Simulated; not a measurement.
# Hg4Br4S4Cu4, r2SCAN: a self-consistent calculation at fixed positions

Program: an electronic-structure code (development build), plane waves with its own PAW datasets. The cell is a slab in vacuum. It was generated, and needn't be a real material.

## Input

Lengths are in Å, energies in eV and positions fractional. Keys for the starting density, mixing and convergence are left out.

```yaml
crystal:
  lattice:
    - [13.294582, 0.0, 0.0]
    - [0.011905, 9.46122, 0.0]
    - [0.0, 0.0, 15.056481]
  atoms:
    - { symbol: Hg, position: [0.309057, 0.212345, 0.053862] }
    - { symbol: Hg, position: [0.809575, 0.784442, 0.06633] }
    - { symbol: Br, position: [0.409094, 0.967471, 0.182016] }
    - { symbol: Br, position: [0.91439, 0.041971, 0.172267] }
    - { symbol: Hg, position: [0.665314, 0.529077, 0.161042] }
    - { symbol: Hg, position: [0.183119, 0.4949, 0.180753] }
    - { symbol: S, position: [0.652823, 0.234566, 0.189683] }
    - { symbol: S, position: [0.674292, 0.731805, 0.178168] }
    - { symbol: S, position: [0.158026, 0.752319, 0.170458] }
    - { symbol: S, position: [0.153535, 0.258309, 0.173781] }
    - { symbol: Br, position: [0.396426, 0.51088, 0.182679] }
    - { symbol: Br, position: [0.918835, 0.477758, 0.171512] }
    - { symbol: Cu, position: [0.613994, 0.197523, 0.029666] }
    - { symbol: Cu, position: [0.524861, 0.773873, 0.093402] }
    - { symbol: Cu, position: [0.067548, 0.81313, 0.044827] }
    - { symbol: Cu, position: [0.026216, 0.214845, 0.099695] }
kpoints:
  mp_grid: { grid: [2, 2, 1], shift: [0.5, 0.5, 0.0] }
magnetization:
  spin_polarized: false
scf:
  occupations: { method: gaussian, width: 0.0228 }
  lower_state_search: "off"
hamiltonian:
  pseudopotentials: { kind: paw }
  xc: r2scan
basis:
  ecutwfc: 500
```

## Result

- Free energy: -96619.9474 eV per cell, -6038.7467 eV per atom (its zero depends on the PAW datasets)
- Energy extrapolated to zero smearing: -96619.9460 eV per cell
- Valence electrons: 208
- k-points at the start of the run: 2
- Spin: not polarised

Electrons near each atom are the smooth valence density's integral over a sphere (radii in Å: Hg 1.40, Br 1.40, S 1.32, Cu 1.40). The spheres may overlap, only waves up to 11 Å⁻¹ are summed, and the values aren't ionic charges.

| Atom | Electrons |
|---|---|
| Hg 1 | 18.40 |
| Hg 2 | 18.44 |
| Br 3 | 5.92 |
| Br 4 | 5.99 |
| Hg 5 | 18.93 |
| Hg 6 | 18.64 |
| S 7 | 4.93 |
| S 8 | 5.96 |
| S 9 | 5.09 |
| S 10 | 5.41 |
| Br 11 | 6.00 |
| Br 12 | 5.97 |
| Cu 13 | 17.92 |
| Cu 14 | 18.01 |
| Cu 15 | 18.00 |
| Cu 16 | 18.41 |

Long-wave Fourier components of the smooth valence density, as its integral over the cell times exp(-iG·r), in electrons:

| h k l | d, Å | Re | Im |
|---|---|---|---|
| 0 0 1 | 15.056 | 144 | -125 |
| 1 0 0 | 13.295 | 2.20 | 2.59 |
| 1 0 1 | 9.966 | 0.50 | 2.31 |
| 1 0 -1 | 9.966 | 2.79 | 7.27 |
| 0 1 0 | 9.461 | -9.81 | 1.86 |
| 0 1 1 | 8.011 | 11.5 | 23.5 |
| 0 1 -1 | 8.011 | 4.05 | -21.7 |
| 1 1 0 | 7.713 | -18.3 | 3.34 |
| 1 -1 0 | 7.704 | 26.4 | 0.94 |
| 0 0 2 | 7.528 | 23.0 | -142 |
| 1 1 1 | 6.865 | -24.9 | 17.4 |
| 1 1 -1 | 6.865 | -4.67 | -2.59 |
| 1 -1 1 | 6.858 | 37.4 | -23.0 |
| 1 -1 -1 | 6.858 | 7.61 | 5.97 |

This state isn't known to be the ground state.
